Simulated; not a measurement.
# YbBiPd, PBE: a self-consistent calculation at fixed positions

Program: an electronic-structure code (development build), plane waves with its own PAW datasets. The cell is a known structure type with other elements put in, then strained and with its atoms displaced. It was generated, and needn't be a real material.

## Input

Lengths are in Å, energies in eV and positions fractional. Keys for the starting density, mixing and convergence are left out.

```yaml
crystal:
  lattice:
    - [-0.099155, 3.320606, 3.307487]
    - [3.104448, 0.003058, 3.205274]
    - [3.204478, 3.318423, -0.096972]
  atoms:
    - { symbol: Yb, position: [0.269161, 0.238543, 0.165472] }
    - { symbol: Bi, position: [0.463566, 0.551386, 0.515644] }
    - { symbol: Pd, position: [0.010122, 0.947115, 0.982024] }
kpoints:
  mp_grid: { grid: [5, 5, 5], shift: [0.0, 0.0, 0.5] }
magnetization:
  spin_polarized: false
scf:
  occupations: { method: gaussian, width: 0.0181 }
  lower_state_search: "off"
hamiltonian:
  pseudopotentials: { kind: paw }
  xc: pbe
basis:
  ecutwfc: 420
```

## Result

- Free energy: -33163.3246 eV per cell, -11054.4415 eV per atom (its zero depends on the PAW datasets)
- Energy extrapolated to zero smearing: -33163.3243 eV per cell
- Valence electrons: 57
- k-points at the start of the run: 63
- Spin: not polarised

Electrons near each atom are the smooth valence density's integral over a sphere (radii in Å: Yb 1.40, Bi 1.40, Pd 1.40). The spheres may overlap, only waves up to 11 Å⁻¹ are summed, and the values aren't ionic charges.

| Atom | Electrons |
|---|---|
| Yb 1 | 22.50 |
| Bi 2 | 13.15 |
| Pd 3 | 17.34 |

Long-wave Fourier components of the smooth valence density, as its integral over the cell times exp(-iG·r), in electrons:

| h k l | d, Å | Re | Im |
|---|---|---|---|
| 1 0 0 | 3.860 | 1.76 | -21.7 |
| 0 0 1 | 3.856 | 13.2 | -13.5 |
| 1 1 1 | 3.704 | -5.52 | 23.1 |
| 0 1 0 | 3.699 | 4.91 | -10.8 |
| 1 0 1 | 3.318 | 5.23 | -5.22 |
| 1 1 0 | 3.300 | 3.37 | 3.38 |
| 0 1 1 | 3.200 | 4.73 | -7.86 |
| 1 0 -1 | 2.371 | 25.8 | -8.25 |
| 2 1 1 | 2.342 | 27.4 | 7.97 |
| 0 1 -1 | 2.338 | 26.7 | -5.34 |
| 1 1 2 | 2.304 | 20.4 | 14.3 |
| 1 -1 0 | 2.303 | 26.3 | -3.18 |
| 1 2 1 | 2.230 | 22.3 | 10.0 |
| 2 1 0 | 2.021 | 5.01 | 12.7 |

This state isn't known to be the ground state.
